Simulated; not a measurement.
# Pt2Lu2, a composed functional +U: a self-consistent calculation at fixed positions

Program: an electronic-structure code (development build), plane waves with its own PAW datasets. The cell is a known structure type with other elements put in, at an estimated volume. It was generated, and needn't be a real material.

## Input

Lengths are in Å, energies in eV and positions fractional. Keys for the starting density, mixing and convergence are left out.

```yaml
crystal:
  lattice:
    - [4.780951, 0.0, 0.0]
    - [0.0, 4.780951, 0.0]
    - [0.0, 0.0, 3.842634]
  atoms:
    - { symbol: Pt, position: [0.0, 0.0, 0.0] }
    - { symbol: Lu, position: [0.0, 0.5, 0.5] }
    - { symbol: Lu, position: [0.5, 0.0, 0.5] }
    - { symbol: Pt, position: [0.5, 0.5, 0.0] }
kpoints:
  mp_grid: { grid: [4, 4, 5], shift: [0.5, 0.5, 0.0] }
magnetization:
  spin_polarized: false
scf:
  occupations: { method: fermi_dirac }
  lower_state_search: "off"
hamiltonian:
  pseudopotentials: { kind: paw }
  xc: { exchange: { pbe: 0.21, slater: 0.79 }, correlation: lyp }
  hubbard:
    projectors: all-electron-ortho-atomic
    sites: [{ species: Lu, l: f, u_eff: 3.8 }]
basis:
  ecutwfc: 420
```

## Result

- Free energy: -53371.2917 eV per cell, -13342.8229 eV per atom (its zero depends on the PAW datasets)
- Energy extrapolated to zero smearing: -53371.2512 eV per cell
- Valence electrons: 86
- k-points at the start of the run: 9
- Spin: not polarised

Electrons near each atom are the smooth valence density's integral over a sphere (radii in Å: Pt 1.40, Lu 1.40). The spheres may overlap, only waves up to 11 Å⁻¹ are summed, and the values aren't ionic charges.

| Atom | Electrons |
|---|---|
| Pt 1 | 16.87 |
| Lu 2 | 22.84 |
| Lu 3 | 22.84 |
| Pt 4 | 16.87 |

Eigenvalues of the Hubbard occupation matrices (for one spin):

- Lu 2 4f: 1.00 1.00 1.00 1.00 1.00 1.00 1.00
- Lu 3 4f: 1.00 1.00 1.00 1.00 1.00 1.00 1.00

Long-wave Fourier components of the smooth valence density, as the integral over the cell of the density times exp(-iG·r), in electrons:

| h k l | d, Å | Re | Im |
|---|---|---|---|
| 0 0 1 | 3.843 | -12.5 | 0.00 |
| 1 1 0 | 3.381 | -12.5 | 0.00 |
| 1 -1 0 | 3.381 | -12.5 | 0.00 |
| 1 1 1 | 2.538 | 48.8 | 0.00 |
| 1 1 -1 | 2.538 | 48.8 | 0.00 |
| 1 -1 1 | 2.538 | 48.8 | 0.00 |
| 1 -1 -1 | 2.538 | 48.8 | 0.00 |
| 0 2 0 | 2.390 | 46.2 | 0.00 |
| 2 0 0 | 2.390 | 46.2 | 0.00 |
| 0 2 1 | 2.030 | -12.7 | 0.00 |
| 0 2 -1 | 2.030 | -12.7 | 0.00 |
| 2 0 1 | 2.030 | -12.7 | 0.00 |
| 2 0 -1 | 2.030 | -12.7 | 0.00 |
| 0 0 2 | 1.921 | 35.7 | 0.00 |

This state isn't known to be the ground state.
